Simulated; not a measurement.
# Pd4In4Er4, PBE: a self-consistent calculation at fixed positions

Program: an electronic-structure code (development build), plane waves with its own PAW datasets. The cell is a known structure type with other elements put in, then strained and with its atoms displaced. It was generated, and needn't be a real material.

## Input

Lengths are in Å, energies in eV and positions fractional. Keys for the starting density, mixing and convergence are left out.

```yaml
crystal:
  lattice:
    - [6.876782, 0.199888, 0.08528]
    - [0.119387, 4.080992, -0.130145]
    - [0.097318, -0.248657, 8.433524]
  atoms:
    - { symbol: Pd, position: [0.137008, 0.269067, 0.061955] }
    - { symbol: Pd, position: [0.368351, 0.735223, 0.561263] }
    - { symbol: Pd, position: [0.636795, 0.233273, 0.431796] }
    - { symbol: Pd, position: [0.850543, 0.743506, 0.929845] }
    - { symbol: In, position: [0.272692, 0.254211, 0.379377] }
    - { symbol: In, position: [0.228019, 0.74471, 0.875206] }
    - { symbol: In, position: [0.770247, 0.240377, 0.127299] }
    - { symbol: In, position: [0.725711, 0.761382, 0.618798] }
    - { symbol: Er, position: [0.023456, 0.237634, 0.67686] }
    - { symbol: Er, position: [0.46796, 0.750722, 0.182396] }
    - { symbol: Er, position: [0.529747, 0.234914, 0.818786] }
    - { symbol: Er, position: [0.950471, 0.763657, 0.324622] }
kpoints:
  mp_grid: { grid: [3, 5, 2], shift: [0.5, 0.0, 0.5] }
magnetization:
  spin_polarized: false
scf:
  occupations: { method: fermi_dirac }
  lower_state_search: "off"
hamiltonian:
  pseudopotentials: { kind: paw }
  xc: pbe
basis:
  ecutwfc: 420
```

## Result

- Free energy: -98631.9432 eV per cell, -8219.3286 eV per atom (its zero depends on the PAW datasets)
- Energy extrapolated to zero smearing: -98630.8596 eV per cell
- Valence electrons: 212
- k-points at the start of the run: 15
- Spin: not polarised

Electrons near each atom are the smooth valence density's integral over a sphere (radii in Å: Pd 1.40, In 1.40, Er 1.40). The spheres may overlap, only waves up to 11 Å⁻¹ are summed, and the values aren't ionic charges.

| Atom | Electrons |
|---|---|
| Pd 1 | 17.41 |
| Pd 2 | 17.47 |
| Pd 3 | 17.50 |
| Pd 4 | 17.41 |
| In 5 | 11.87 |
| In 6 | 11.83 |
| In 7 | 11.88 |
| In 8 | 11.93 |
| Er 9 | 20.10 |
| Er 10 | 20.12 |
| Er 11 | 20.12 |
| Er 12 | 20.13 |

Long-wave Fourier components of the smooth valence density, as its integral over the cell times exp(-iG·r), in electrons:

| h k l | d, Å | Re | Im |
|---|---|---|---|
| 0 0 1 | 8.419 | -2.11 | -0.09 |
| 1 0 0 | 6.866 | -2.21 | 4.06 |
| 1 0 1 | 5.392 | 10.3 | -0.27 |
| 1 0 -1 | 5.253 | 8.23 | -2.36 |
| 0 0 2 | 4.210 | -3.56 | 2.24 |
| 0 1 0 | 4.070 | 3.11 | 0.18 |
| 0 1 -1 | 3.757 | -15.5 | -1.18 |
| 1 0 2 | 3.632 | -4.84 | -2.84 |
| 1 1 0 | 3.596 | -2.51 | 3.19 |
| 0 1 1 | 3.578 | 9.96 | -0.07 |
| 1 0 -2 | 3.547 | 6.51 | -1.52 |
| 2 0 0 | 3.433 | 15.8 | 4.36 |
| 1 -1 0 | 3.413 | 1.49 | 6.41 |
| 1 1 -1 | 3.357 | -9.53 | -1.30 |

This state isn't known to be the ground state.
